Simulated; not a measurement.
# CsCdBr3, a composed functional: a self-consistent calculation at fixed positions

Program: an electronic-structure code (development build), plane waves with its own PAW datasets. The cell is a known structure type with other elements put in, at an estimated volume. It was generated, and needn't be a real material.

## Input

Lengths are in Å, energies in eV and positions fractional. Keys for the starting density, mixing and convergence are left out.

```yaml
crystal:
  lattice:
    - [5.69775, 0.0, 0.0]
    - [0.0, 5.69775, 0.0]
    - [0.0, 0.0, 5.69775]
  atoms:
    - { symbol: Cs, position: [0.0, 0.0, 0.0] }
    - { symbol: Cd, position: [0.5, 0.5, 0.5] }
    - { symbol: Br, position: [0.0, 0.5, 0.5] }
    - { symbol: Br, position: [0.5, 0.0, 0.5] }
    - { symbol: Br, position: [0.5, 0.5, 0.0] }
kpoints:
  mp_grid: { grid: [3, 3, 3], shift: [0.5, 0.5, 0.5] }
magnetization:
  spin_polarized: false
scf:
  occupations: { method: cold, width: 0.2035 }
  lower_state_search: "off"
hamiltonian:
  pseudopotentials: { kind: paw }
  xc: { exchange: { pbe: 0.16, rpw86: 0.84 }, correlation: pbe }
basis:
  ecutwfc: 420
```

## Result

- Free energy: -22453.9787 eV per cell, -4490.7957 eV per atom (its zero depends on the PAW datasets)
- Energy extrapolated to zero smearing: -22453.9787 eV per cell
- Valence electrons: 50
- k-points at the start of the run: 4
- Spin: not polarised

Electrons near each atom are the smooth valence density's integral over a sphere (radii in Å: Cs 1.40, Cd 1.40, Br 1.40). The spheres may overlap, only waves up to 11 Å⁻¹ are summed, and the values aren't ionic charges.

| Atom | Electrons |
|---|---|
| Cs 1 | 6.65 |
| Cd 2 | 18.49 |
| Br 3 | 6.04 |
| Br 4 | 6.04 |
| Br 5 | 6.04 |

Long-wave Fourier components of the smooth valence density, as the integral over the cell of the density times exp(-iG·r), in electrons:

| h k l | d, Å | Re | Im |
|---|---|---|---|
| 0 0 1 | 5.698 | -16.7 | 0.00 |
| 0 1 0 | 5.698 | -16.7 | 0.00 |
| 1 0 0 | 5.698 | -16.7 | 0.00 |
| 0 1 1 | 4.029 | 15.9 | 0.00 |
| 0 1 -1 | 4.029 | 15.9 | 0.00 |
| 1 0 1 | 4.029 | 15.9 | 0.00 |
| 1 0 -1 | 4.029 | 15.9 | 0.00 |
| 1 1 0 | 4.029 | 15.9 | 0.00 |
| 1 -1 0 | 4.029 | 15.9 | 0.00 |
| 1 1 1 | 3.290 | -0.57 | 0.00 |
| 1 1 -1 | 3.290 | -0.57 | 0.00 |
| 1 -1 1 | 3.290 | -0.57 | 0.00 |
| 1 -1 -1 | 3.290 | -0.57 | 0.00 |
| 0 0 2 | 2.849 | 23.3 | 0.00 |

This state isn't known to be the ground state.
